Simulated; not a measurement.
# Ta2F7SrLi2, r2SCAN: a self-consistent calculation at fixed positions

Program: an electronic-structure code (development build), plane waves with its own PAW datasets. The cell is a known structure type with other elements put in, then strained and with its atoms displaced. It was generated, and needn't be a real material.

## Input

Lengths are in Å, energies in eV and positions fractional. Keys for the starting density, mixing and convergence are left out.

```yaml
crystal:
  lattice:
    - [0.024285, 4.001134, -0.165539]
    - [4.21374, 0.024285, 0.082837]
    - [1.928167, 2.394087, -9.893434]
  atoms:
    - { symbol: Ta, position: [0.359209, 0.414767, 0.237755] }
    - { symbol: Ta, position: [0.643338, 0.649095, 0.76333] }
    - { symbol: F, position: [0.319269, 0.250706, 0.443919] }
    - { symbol: F, position: [0.690156, 0.688993, 0.565821] }
    - { symbol: F, position: [0.552178, 0.112474, 0.811022] }
    - { symbol: F, position: [0.109387, 0.514381, 0.814651] }
    - { symbol: F, position: [0.447902, 0.942688, 0.188744] }
    - { symbol: F, position: [0.915487, 0.398022, 0.203318] }
    - { symbol: Sr, position: [0.024018, 0.965068, 0.006766] }
    - { symbol: F, position: [0.543731, 0.511152, 0.988195] }
    - { symbol: Li, position: [0.75124, 0.201418, 0.487073] }
    - { symbol: Li, position: [0.234414, 0.697253, 0.502125] }
kpoints:
  mp_grid: { grid: [5, 4, 2], shift: [0.0, 0.0, 0.0] }
magnetization:
  spin_polarized: false
scf:
  occupations: { method: fermi_dirac }
  lower_state_search: "off"
hamiltonian:
  pseudopotentials: { kind: paw }
  xc: r2scan
basis:
  ecutwfc: 500
```

## Result

- Free energy: -29526.4224 eV per cell, -2460.5352 eV per atom (its zero depends on the PAW datasets)
- Energy extrapolated to zero smearing: -29526.2611 eV per cell
- Valence electrons: 91
- k-points at the start of the run: 22
- Spin: not polarised

Electrons near each atom are the smooth valence density's integral over a sphere (radii in Å: Ta 1.40, F 0.96, Sr 1.40, Li 1.40). The spheres may overlap, only waves up to 11 Å⁻¹ are summed, and the values aren't ionic charges.

| Atom | Electrons |
|---|---|
| Ta 1 | 11.48 |
| Ta 2 | 11.35 |
| F 3 | 6.77 |
| F 4 | 6.79 |
| F 5 | 6.78 |
| F 6 | 6.79 |
| F 7 | 6.78 |
| F 8 | 6.84 |
| Sr 9 | 8.00 |
| F 10 | 6.74 |
| Li 11 | 2.92 |
| Li 12 | 2.84 |

Long-wave Fourier components of the smooth valence density, as its integral over the cell times exp(-iG·r), in electrons:

| h k l | d, Å | Re | Im |
|---|---|---|---|
| 0 0 1 | 9.822 | 9.23 | 0.08 |
| 0 0 2 | 4.911 | -11.1 | 1.41 |
| 0 1 0 | 4.152 | -15.7 | -0.91 |
| 0 1 1 | 4.084 | -13.0 | -0.09 |
| 1 0 1 | 3.974 | -12.1 | -0.93 |
| 1 0 0 | 3.852 | -16.2 | 0.01 |
| 0 1 -1 | 3.608 | 13.9 | 2.05 |
| 1 0 2 | 3.537 | 13.5 | -0.36 |
| 0 1 2 | 3.479 | 17.8 | 0.50 |
| 1 0 -1 | 3.293 | 14.1 | 1.36 |
| 0 0 3 | 3.274 | -21.1 | 2.20 |
| 0 1 -2 | 2.931 | -0.32 | 3.90 |
| 1 0 3 | 2.920 | 4.37 | 2.35 |
| 1 1 1 | 2.918 | 8.88 | -3.77 |

This state isn't known to be the ground state.
